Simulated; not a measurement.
# CCo2TbPd2, a composed functional: a self-consistent calculation at fixed positions

Program: an electronic-structure code (development build), plane waves with its own PAW datasets. The cell is a known structure type with other elements put in, then strained and with its atoms displaced. It was generated, and needn't be a real material.

## Input

Lengths are in Å, energies in eV and positions fractional. Keys for the starting density, mixing and convergence are left out.

```yaml
crystal:
  lattice:
    - [0.14531, 3.951437, 0.059014]
    - [3.75579, 0.14531, 0.040538]
    - [1.890853, 1.961468, -5.846139]
  atoms:
    - { symbol: C, position: [0.00021, 0.022426, 0.999062] }
    - { symbol: Co, position: [0.170422, 0.135656, 0.700563] }
    - { symbol: Co, position: [0.842773, 0.893029, 0.271644] }
    - { symbol: Tb, position: [0.474157, 0.502453, 0.002935] }
    - { symbol: Pd, position: [0.75387, 0.26482, 0.492797] }
    - { symbol: Pd, position: [0.250892, 0.738986, 0.505998] }
kpoints:
  mp_grid: { grid: [5, 5, 3], shift: [0.5, 0.0, 0.5] }
magnetization:
  spin_polarized: false
scf:
  occupations: { method: fermi_dirac }
  lower_state_search: "off"
hamiltonian:
  pseudopotentials: { kind: paw }
  xc:
    exchange: { pbe: { weight: 1.0, kappa: 0.589, mu: 0.2265 } }
    correlation: pbe
basis:
  ecutwfc: 420
```

## Result

- Free energy: -34383.6900 eV per cell, -5730.6150 eV per atom (its zero depends on the PAW datasets)
- Energy extrapolated to zero smearing: -34383.1871 eV per cell
- Valence electrons: 93
- k-points at the start of the run: 38
- Spin: not polarised

Electrons near each atom are the smooth valence density's integral over a sphere (radii in Å: C 1.06, Co 1.39, Tb 1.40, Pd 1.40). The spheres may overlap, only waves up to 11 Å⁻¹ are summed, and the values aren't ionic charges.

| Atom | Electrons |
|---|---|
| C 1 | 4.20 |
| Co 2 | 17.88 |
| Co 3 | 17.93 |
| Tb 4 | 16.81 |
| Pd 5 | 17.74 |
| Pd 6 | 17.80 |

Long-wave Fourier components of the smooth valence density, as its integral over the cell times exp(-iG·r), in electrons:

| h k l | d, Å | Re | Im |
|---|---|---|---|
| 0 0 1 | 5.893 | -18.9 | -1.01 |
| 1 0 0 | 3.771 | 4.13 | -2.80 |
| 1 0 1 | 3.707 | 10.4 | -1.02 |
| 0 1 0 | 3.591 | 7.17 | -1.95 |
| 0 1 1 | 3.551 | 4.69 | 0.02 |
| 0 0 2 | 2.947 | 14.3 | -4.20 |
| 1 1 1 | 2.824 | 15.5 | 0.55 |
| 1 0 -1 | 2.823 | -32.8 | 1.00 |
| 1 0 2 | 2.744 | -30.0 | -4.00 |
| 0 1 -1 | 2.738 | -25.7 | 3.15 |
| 0 1 2 | 2.686 | -31.0 | -1.63 |
| 1 -1 0 | 2.620 | 14.0 | 3.26 |
| 1 1 0 | 2.582 | 27.3 | 1.35 |
| 1 1 2 | 2.512 | 26.5 | 0.26 |

This state isn't known to be the ground state.
